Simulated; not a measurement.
# Bi4S4Cl4, r2SCAN: a self-consistent calculation at fixed positions

Program: an electronic-structure code (development build), plane waves with its own PAW datasets. The cell is a known structure type with other elements put in, then strained and with its atoms displaced. It was generated, and needn't be a real material.

## Input

Lengths are in Å, energies in eV and positions fractional. Keys for the starting density, mixing and convergence are left out.

```yaml
crystal:
  lattice:
    - [7.971866, 0.066914, 0.040999]
    - [0.080931, 9.552282, -0.059708]
    - [0.020499, -0.024684, 4.002363]
  atoms:
    - { symbol: Bi, position: [0.131797, 0.138353, 0.232687] }
    - { symbol: Bi, position: [0.875548, 0.891892, 0.755347] }
    - { symbol: Bi, position: [0.644622, 0.353473, 0.273186] }
    - { symbol: Bi, position: [0.341813, 0.626215, 0.731189] }
    - { symbol: S, position: [0.786359, 0.035079, 0.226504] }
    - { symbol: S, position: [0.195207, 0.949558, 0.758906] }
    - { symbol: S, position: [0.299966, 0.473564, 0.284313] }
    - { symbol: S, position: [0.702707, 0.549263, 0.706502] }
    - { symbol: Cl, position: [0.485698, 0.815905, 0.236093] }
    - { symbol: Cl, position: [0.515935, 0.181398, 0.730904] }
    - { symbol: Cl, position: [0.983555, 0.663693, 0.232873] }
    - { symbol: Cl, position: [0.993888, 0.300117, 0.764649] }
kpoints:
  mp_grid: { grid: [3, 2, 5], shift: [0.5, 0.5, 0.5] }
magnetization:
  spin_polarized: false
scf:
  occupations: { method: fermi_dirac }
  lower_state_search: "off"
hamiltonian:
  pseudopotentials: { kind: paw }
  xc: r2scan
basis:
  ecutwfc: 500
```

## Result

- Free energy: -57607.9588 eV per cell, -4800.6632 eV per atom (its zero depends on the PAW datasets)
- Energy extrapolated to zero smearing: -57607.9586 eV per cell
- Valence electrons: 112
- k-points at the start of the run: 15
- Spin: not polarised

Electrons near each atom are the smooth valence density's integral over a sphere (radii in Å: Bi 1.40, S 1.32, Cl 1.28). The spheres may overlap, only waves up to 11 Å⁻¹ are summed, and the values aren't ionic charges.

| Atom | Electrons |
|---|---|
| Bi 1 | 12.58 |
| Bi 2 | 12.74 |
| Bi 3 | 12.58 |
| Bi 4 | 12.70 |
| S 5 | 5.38 |
| S 6 | 5.28 |
| S 7 | 5.44 |
| S 8 | 5.19 |
| Cl 9 | 6.19 |
| Cl 10 | 6.22 |
| Cl 11 | 6.17 |
| Cl 12 | 6.23 |

Long-wave Fourier components of the smooth valence density, as its integral over the cell times exp(-iG·r), in electrons:

| h k l | d, Å | Re | Im |
|---|---|---|---|
| 0 1 0 | 9.551 | 1.42 | -2.14 |
| 1 0 0 | 7.971 | 2.75 | 0.13 |
| 1 1 0 | 6.171 | 21.0 | 2.13 |
| 1 -1 0 | 6.069 | 13.5 | 2.43 |
| 0 2 0 | 4.775 | -1.52 | -2.60 |
| 1 2 0 | 4.127 | -20.2 | -0.59 |
| 1 -2 0 | 4.066 | 24.3 | 1.28 |
| 0 0 1 | 4.002 | -1.46 | -0.01 |
| 2 0 0 | 3.985 | -0.77 | 0.07 |
| 0 1 -1 | 3.708 | 18.7 | -1.09 |
| 2 1 0 | 3.700 | -23.0 | -1.73 |
| 0 1 1 | 3.675 | -9.84 | 1.83 |
| 2 -1 0 | 3.656 | 29.9 | 0.56 |
| 1 0 1 | 3.591 | 5.25 | 0.94 |

This state isn't known to be the ground state.
